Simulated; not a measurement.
# ScPtTi4N4, r2SCAN: a self-consistent calculation at fixed positions

Program: an electronic-structure code (development build), plane waves with its own PAW datasets. The cell is a stack of two films. It was generated, and needn't be a real material.

## Input

Lengths are in Å, energies in eV and positions fractional. Keys for the starting density, mixing and convergence are left out.

```yaml
crystal:
  lattice:
    - [3.203438, -0.017463, -0.007311]
    - [-0.017463, 3.222698, -0.026337]
    - [-0.028188, -0.101542, 12.082408]
  atoms:
    - { symbol: Sc, position: [0.144976, 0.12758, 0.074295] }
    - { symbol: Pt, position: [0.571612, 0.706279, 0.230207] }
    - { symbol: Ti, position: [0.242283, 0.00597, 0.404242] }
    - { symbol: Ti, position: [0.719516, 0.521003, 0.556312] }
    - { symbol: Ti, position: [0.240383, 0.980403, 0.713254] }
    - { symbol: Ti, position: [0.732477, 0.507799, 0.896266] }
    - { symbol: "N", position: [0.77273, 0.477704, 0.412726] }
    - { symbol: "N", position: [0.229043, 0.011533, 0.565255] }
    - { symbol: "N", position: [0.744289, 0.457003, 0.72689] }
    - { symbol: "N", position: [0.179195, 0.960107, 0.901842] }
kpoints:
  mp_grid: { grid: [6, 6, 2], shift: [0.5, 0.5, 0.5] }
magnetization:
  spin_polarized: false
scf:
  occupations: { method: fermi_dirac }
  lower_state_search: "off"
hamiltonian:
  pseudopotentials: { kind: paw }
  xc: r2scan
basis:
  ecutwfc: 500
```

## Result

- Free energy: -26247.0341 eV per cell, -2624.7034 eV per atom (its zero depends on the PAW datasets)
- Energy extrapolated to zero smearing: -26246.9441 eV per cell
- Valence electrons: 97
- k-points at the start of the run: 36
- Spin: not polarised

Electrons near each atom are the smooth valence density's integral over a sphere (radii in Å: Sc 1.40, Pt 1.40, Ti 1.40, N 1.02). The spheres may overlap, only waves up to 11 Å⁻¹ are summed, and the values aren't ionic charges.

| Atom | Electrons |
|---|---|
| Sc 1 | 9.67 |
| Pt 2 | 16.95 |
| Ti 3 | 11.30 |
| Ti 4 | 11.90 |
| Ti 5 | 11.56 |
| Ti 6 | 11.14 |
| N 7 | 5.06 |
| N 8 | 5.17 |
| N 9 | 4.96 |
| N 10 | 4.90 |

Long-wave Fourier components of the smooth valence density, as its integral over the cell times exp(-iG·r), in electrons:

| h k l | d, Å | Re | Im |
|---|---|---|---|
| 0 0 1 | 12.081 | -7.60 | 0.72 |
| 0 0 2 | 6.040 | -2.42 | 0.59 |
| 0 0 3 | 4.027 | -4.08 | 5.43 |
| 0 1 0 | 3.222 | 1.61 | 7.59 |
| 1 0 0 | 3.203 | -5.40 | -0.03 |
| 0 1 -1 | 3.126 | -7.45 | -0.59 |
| 0 1 1 | 3.101 | 7.22 | -3.20 |
| 1 0 -1 | 3.100 | 2.91 | -8.20 |
| 1 0 1 | 3.093 | 3.00 | 8.23 |
| 0 0 4 | 3.020 | -0.34 | 9.89 |
| 0 1 -2 | 2.863 | 0.11 | -8.75 |
| 1 0 -2 | 2.836 | 13.9 | -2.40 |
| 1 0 2 | 2.824 | 7.71 | -0.05 |
| 0 1 2 | 2.824 | -1.64 | -14.3 |

This state isn't known to be the ground state.
